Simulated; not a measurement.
# O2S2La2Cu2, PBE with spin-orbit coupling: a self-consistent calculation at fixed positions

Program: an electronic-structure code (development build), plane waves with its own PAW datasets. The cell is strained, with displaced atoms. It was generated, and needn't be a real material. It carries a charge of -1 e.

## Input

Lengths are in Å, energies in eV and positions fractional. Keys for the starting density, mixing and convergence are left out.

```yaml
crystal:
  lattice:
    - [3.984468, -0.005801, 0.010521]
    - [-0.005801, 3.967241, 0.012039]
    - [0.022424, 0.025659, 8.506847]
  atoms:
    - { symbol: O, position: [0.198159, 0.681641, 0.991854] }
    - { symbol: O, position: [0.725553, 0.316695, 0.983592] }
    - { symbol: S, position: [0.296668, 0.259293, 0.669258] }
    - { symbol: S, position: [0.78561, 0.752885, 0.349167] }
    - { symbol: La, position: [0.214825, 0.225364, 0.172639] }
    - { symbol: La, position: [0.800924, 0.80195, 0.846661] }
    - { symbol: Cu, position: [0.259243, 0.688764, 0.484973], spin: 1, spin_axis: [0.00264, 0.00302, 0.99999] }
    - { symbol: Cu, position: [0.754378, 0.241837, 0.498491], spin: -1, spin_axis: [0.00264, 0.00302, 0.99999] }
kpoints:
  mp_grid: { grid: [5, 5, 2], shift: [0.5, 0.0, 0.5] }
magnetization:
  noncollinear: true
  spin_orbit: true
scf:
  occupations: { method: fermi_dirac, width: 0.0238 }
hamiltonian:
  pseudopotentials: { kind: paw_fr }
  xc: pbe
total_charge: -1
basis:
  ecutwfc: 420
```

## Result

- Free energy: -28696.9077 eV per cell, -3587.1135 eV per atom (its zero depends on the PAW datasets)
- Energy extrapolated to zero smearing: -28696.9025 eV per cell
- Valence electrons: 85
- k-points at the start of the run: 50
- Spin: spinor wavefunctions, with every site's spin moment under 0.01 μB

Electrons near each atom are the smooth valence density's integral over a sphere (radii in Å: O 0.95, S 1.32, La 1.40, Cu 1.40). The spheres may overlap, only waves up to 11 Å⁻¹ are summed, and the values aren't ionic charges.

| Atom | Electrons |
|---|---|
| O 1 | 5.75 |
| O 2 | 5.70 |
| S 3 | 5.49 |
| S 4 | 5.61 |
| La 5 | 8.32 |
| La 6 | 8.56 |
| Cu 7 | 18.85 |
| Cu 8 | 18.79 |

Long-wave Fourier components of the smooth valence density, as the integral over the cell of the density times exp(-iG·r), in electrons:

| h k l | d, Å | Re | Im |
|---|---|---|---|
| 0 0 1 | 8.507 | -20.8 | -1.26 |
| 0 0 2 | 4.253 | 33.8 | 6.25 |
| 1 0 0 | 3.984 | 3.33 | 0.14 |
| 0 1 0 | 3.967 | -6.84 | -1.48 |
| 1 0 1 | 3.616 | -1.90 | -0.85 |
| 0 1 1 | 3.604 | 0.81 | 2.00 |
| 1 0 -1 | 3.601 | 7.57 | 1.35 |
| 0 1 -1 | 3.587 | 3.84 | 0.60 |
| 1 0 2 | 2.916 | -9.34 | 3.16 |
| 0 1 2 | 2.910 | -21.8 | -0.57 |
| 1 0 -2 | 2.900 | 8.48 | 0.28 |
| 0 1 -2 | 2.892 | 3.84 | 0.88 |
| 0 0 3 | 2.836 | -21.8 | -1.83 |
| 1 -1 0 | 2.815 | -23.1 | 4.50 |

This state isn't known to be the ground state.
